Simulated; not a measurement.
# DyGe6Mn6, PBE: a self-consistent calculation at fixed positions

Program: an electronic-structure code (development build), plane waves with its own PAW datasets. The cell matches entry 1006150 of the Crystallography Open Database, at 1.025 times its volume per atom.

## Input

Lengths are in Å, energies in eV and positions fractional. Keys for the starting density, mixing and convergence are left out.

```yaml
crystal:
  lattice:
    - [2.625631, 4.547726, 0.0]
    - [-2.625631, 4.547726, 0.0]
    - [0.0, 0.0, 8.219687]
  atoms:
    - { symbol: Dy, position: [0.0, 0.0, 0.0] }
    - { symbol: Ge, position: [0.3333, 0.3334, 0.5] }
    - { symbol: Ge, position: [0.6666, 0.6667, 0.5] }
    - { symbol: Ge, position: [0.3333, 0.3334, 0.0] }
    - { symbol: Ge, position: [0.6666, 0.6667, 0.0] }
    - { symbol: Ge, position: [0.0, 0.0, 0.3445] }
    - { symbol: Ge, position: [0.0, 0.0, 0.6555] }
    - { symbol: Mn, position: [0.5, 0.5, 0.2503] }
    - { symbol: Mn, position: [0.5, 0.0, 0.2503] }
    - { symbol: Mn, position: [0.0, 0.5, 0.2503] }
    - { symbol: Mn, position: [0.0, 0.5, 0.7497] }
    - { symbol: Mn, position: [0.5, 0.0, 0.7497] }
    - { symbol: Mn, position: [0.5, 0.5, 0.7497] }
kpoints:
  mp_grid: { grid: [4, 4, 3], shift: [0.0, 0.0, 0.5] }
magnetization:
  spin_polarized: false
scf:
  occupations: { method: fermi_dirac }
  lower_state_search: "off"
hamiltonian:
  pseudopotentials: { kind: paw }
  xc: pbe
basis:
  ecutwfc: 420
```

## Result

- Free energy: -59766.6088 eV per cell, -4597.4314 eV per atom (its zero depends on the PAW datasets)
- Energy extrapolated to zero smearing: -59765.9074 eV per cell
- Valence electrons: 194
- k-points at the start of the run: 14
- Spin: not polarised

Electrons near each atom are the smooth valence density's integral over a sphere (radii in Å: Dy 1.40, Ge 1.40, Mn 1.40). The spheres may overlap, only waves up to 11 Å⁻¹ are summed, and the values aren't ionic charges.

| Atom | Electrons |
|---|---|
| Dy 1 | 17.98 |
| Ge 2 | 13.11 |
| Ge 3 | 13.11 |
| Ge 4 | 13.20 |
| Ge 5 | 13.20 |
| Ge 6 | 12.98 |
| Ge 7 | 12.98 |
| Mn 8 | 14.71 |
| Mn 9 | 14.71 |
| Mn 10 | 14.71 |
| Mn 11 | 14.71 |
| Mn 12 | 14.71 |
| Mn 13 | 14.71 |

Long-wave Fourier components of the smooth valence density, as its integral over the cell times exp(-iG·r), in electrons:

| h k l | d, Å | Re | Im |
|---|---|---|---|
| 0 0 1 | 8.220 | 3.67 | 0.00 |
| 0 1 0 | 4.548 | -9.30 | 0.01 |
| 1 0 0 | 4.548 | -9.30 | -0.01 |
| 1 1 0 | 4.548 | -9.29 | 0.00 |
| 0 0 2 | 4.110 | -21.5 | 0.00 |
| 0 1 1 | 3.979 | 2.63 | 0.00 |
| 0 1 -1 | 3.979 | 2.63 | 0.00 |
| 1 0 1 | 3.979 | 2.63 | 0.00 |
| 1 0 -1 | 3.979 | 2.63 | 0.00 |
| 1 1 1 | 3.979 | 2.63 | 0.00 |
| 1 1 -1 | 3.979 | 2.63 | 0.00 |
| 0 1 2 | 3.049 | 7.08 | 0.01 |
| 0 1 -2 | 3.049 | 7.08 | 0.01 |
| 1 0 2 | 3.049 | 7.08 | -0.01 |

This state isn't known to be the ground state.
